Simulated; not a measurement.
# Ni2Si4, LDA +U: a self-consistent calculation at fixed positions

Program: an electronic-structure code (development build), plane waves with its own PAW datasets. The cell matches entry 9009024 of the Crystallography Open Database, at 0.968 times its volume per atom.

## Input

Lengths are in Å, energies in eV and positions fractional. Keys for the starting density, mixing and convergence are left out.

```yaml
crystal:
  lattice:
    - [2.66804406, 2.66804406, 5.33608812]
    - [-2.66804406, 2.66804406, 0.0]
    - [2.66804406, 2.66804406, 0.0]
  atoms:
    - { symbol: Ni, position: [0.0, 0.0, 0.0], spin: 2, spin_axis: [0.30677, -0.95158, -0.01963] }
    - { symbol: Ni, position: [0.5, 0.5, 0.0], spin: 2, spin_axis: [0.90644, 0.16268, -0.38974] }
    - { symbol: Si, position: [0.25, 0.0, 0.25] }
    - { symbol: Si, position: [0.75, 0.5, 0.25] }
    - { symbol: Si, position: [0.25, 0.5, 0.75] }
    - { symbol: Si, position: [0.75, 0.0, 0.75] }
kpoints:
  mp_grid: { grid: [4, 5, 6], shift: [0.0, 0.5, 0.0] }
magnetization:
  noncollinear: true
  spin_orbit: false
scf:
  occupations: { method: fermi_dirac }
hamiltonian:
  pseudopotentials: { kind: paw }
  xc: lda
  hubbard:
    projectors: all-electron-ortho-atomic
    sites: [{ species: Ni, l: d, u_eff: 6.54 }]
basis:
  ecutwfc: 420
```

## Result

- Free energy: -13978.2004 eV per cell, -2329.7001 eV per atom (its zero depends on the PAW datasets)
- Energy extrapolated to zero smearing: -13978.1734 eV per cell
- Valence electrons: 52
- k-points at the start of the run: 62
- Spin: spinor wavefunctions, with every site's spin moment under 0.01 μB

Electrons near each atom are the smooth valence density's integral over a sphere (radii in Å: Ni 1.38, Si 1.40). The spheres may overlap, only waves up to 11 Å⁻¹ are summed, and the values aren't ionic charges.

| Atom | Electrons |
|---|---|
| Ni 1 | 18.81 |
| Ni 2 | 18.81 |
| Si 3 | 3.69 |
| Si 4 | 3.69 |
| Si 5 | 3.69 |
| Si 6 | 3.69 |

Eigenvalues of the Hubbard occupation matrices (spin and orbital together):

- Ni 1 3d: 0.88 0.88 0.88 0.88 0.88 0.88 0.95 0.95 0.95 0.95
- Ni 2 3d: 0.88 0.88 0.88 0.88 0.88 0.88 0.95 0.95 0.95 0.95

Long-wave Fourier components of the smooth valence density, as its integral over the cell times exp(-iG·r), in electrons:

| h k l | d, Å | Re | Im |
|---|---|---|---|
| 0 0 1 | 3.081 | 27.9 | 0.00 |
| 1 1 0 | 3.081 | 27.9 | 0.00 |
| 1 -1 0 | 3.081 | 27.9 | 0.00 |
| 2 0 1 | 3.081 | 27.9 | 0.00 |
| 1 1 1 | 2.668 | 23.0 | 0.00 |
| 1 -1 1 | 2.668 | 23.0 | 0.00 |
| 2 0 0 | 2.668 | 23.0 | 0.00 |
| 0 2 0 | 1.887 | 19.6 | 0.00 |
| 1 1 -1 | 1.887 | 19.6 | 0.00 |
| 1 -1 -1 | 1.887 | 19.6 | 0.00 |
| 2 0 2 | 1.887 | 19.6 | 0.00 |
| 3 1 1 | 1.887 | 19.6 | 0.00 |
| 3 -1 1 | 1.887 | 19.6 | 0.00 |
| 0 2 1 | 1.609 | 16.7 | 0.00 |

This state isn't known to be the ground state.
